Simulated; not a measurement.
# Nd4In2Zn10, r2SCAN: a self-consistent calculation at fixed positions

Program: an electronic-structure code (development build), plane waves with its own PAW datasets. The cell is a known structure type with other elements put in, at an estimated volume. It was generated, and needn't be a real material.

## Input

Lengths are in Å, energies in eV and positions fractional. Keys for the starting density, mixing and convergence are left out.

```yaml
crystal:
  lattice:
    - [4.3982446, 0.0, 0.0]
    - [2.1991228, -8.19702473, 0.0]
    - [0.0, 0.0, -8.99364808]
  atoms:
    - { symbol: Nd, position: [0.79623, 0.40754, 0.75] }
    - { symbol: Nd, position: [0.20377, 0.59246, 0.25] }
    - { symbol: Nd, position: [0.0, 0.0, 0.0] }
    - { symbol: Nd, position: [0.0, 0.0, 0.5] }
    - { symbol: In, position: [0.44645, 0.1071, 0.75] }
    - { symbol: In, position: [0.55355, 0.8929, 0.25] }
    - { symbol: Zn, position: [0.18524, 0.62952, 0.89111] }
    - { symbol: Zn, position: [0.81476, 0.37048, 0.39111] }
    - { symbol: Zn, position: [0.81476, 0.37048, 0.10889] }
    - { symbol: Zn, position: [0.18524, 0.62952, 0.60889] }
    - { symbol: Zn, position: [0.34238, 0.31524, 0.98427] }
    - { symbol: Zn, position: [0.65762, 0.68476, 0.48427] }
    - { symbol: Zn, position: [0.65762, 0.68476, 0.01573] }
    - { symbol: Zn, position: [0.34238, 0.31524, 0.51573] }
    - { symbol: Zn, position: [0.60771, 0.78458, 0.75] }
    - { symbol: Zn, position: [0.39229, 0.21542, 0.25] }
kpoints:
  mp_grid: { grid: [4, 3, 2], shift: [0.5, 0.0, 0.0] }
magnetization:
  spin_polarized: false
scf:
  occupations: { method: fermi_dirac, width: 0.0366 }
  lower_state_search: standard
hamiltonian:
  pseudopotentials: { kind: paw }
  xc: r2scan
basis:
  ecutwfc: 500
```

## Result

- Free energy: -73855.7432 eV per cell, -4615.9840 eV per atom (its zero depends on the PAW datasets)
- Energy extrapolated to zero smearing: -73855.5699 eV per cell
- Valence electrons: 202
- k-points at the start of the run: 12
- Spin: not polarised

Electrons near each atom are the smooth valence density's integral over a sphere (radii in Å: Nd 1.40, In 1.40, Zn 1.40). The spheres may overlap, only waves up to 11 Å⁻¹ are summed, and the values aren't ionic charges.

| Atom | Electrons |
|---|---|
| Nd 1 | 11.58 |
| Nd 2 | 11.58 |
| Nd 3 | 11.46 |
| Nd 4 | 11.46 |
| In 5 | 11.68 |
| In 6 | 11.68 |
| Zn 7 | 11.45 |
| Zn 8 | 11.45 |
| Zn 9 | 11.45 |
| Zn 10 | 11.45 |
| Zn 11 | 11.48 |
| Zn 12 | 11.48 |
| Zn 13 | 11.48 |
| Zn 14 | 11.48 |
| Zn 15 | 11.33 |
| Zn 16 | 11.33 |

Long-wave Fourier components of the smooth valence density, as its integral over the cell times exp(-iG·r), in electrons:

| h k l | d, Å | Re | Im |
|---|---|---|---|
| 0 1 0 | 8.197 | -21.7 | 0.00 |
| 0 1 1 | 6.058 | -10.8 | 0.00 |
| 0 1 -1 | 6.058 | 10.8 | 0.00 |
| 0 0 2 | 4.497 | 7.42 | 0.00 |
| 1 0 0 | 4.248 | -16.2 | 0.00 |
| 1 1 0 | 4.248 | -16.2 | 0.00 |
| 0 2 0 | 4.098 | -17.4 | 0.00 |
| 0 1 2 | 3.942 | -7.34 | 0.00 |
| 0 1 -2 | 3.942 | -7.34 | 0.00 |
| 1 0 1 | 3.841 | 3.19 | 0.00 |
| 1 0 -1 | 3.841 | -3.19 | 0.00 |
| 1 1 1 | 3.841 | -3.19 | 0.00 |
| 1 1 -1 | 3.841 | 3.19 | 0.00 |
| 0 2 1 | 3.729 | 15.6 | 0.00 |

This state isn't known to be the ground state.
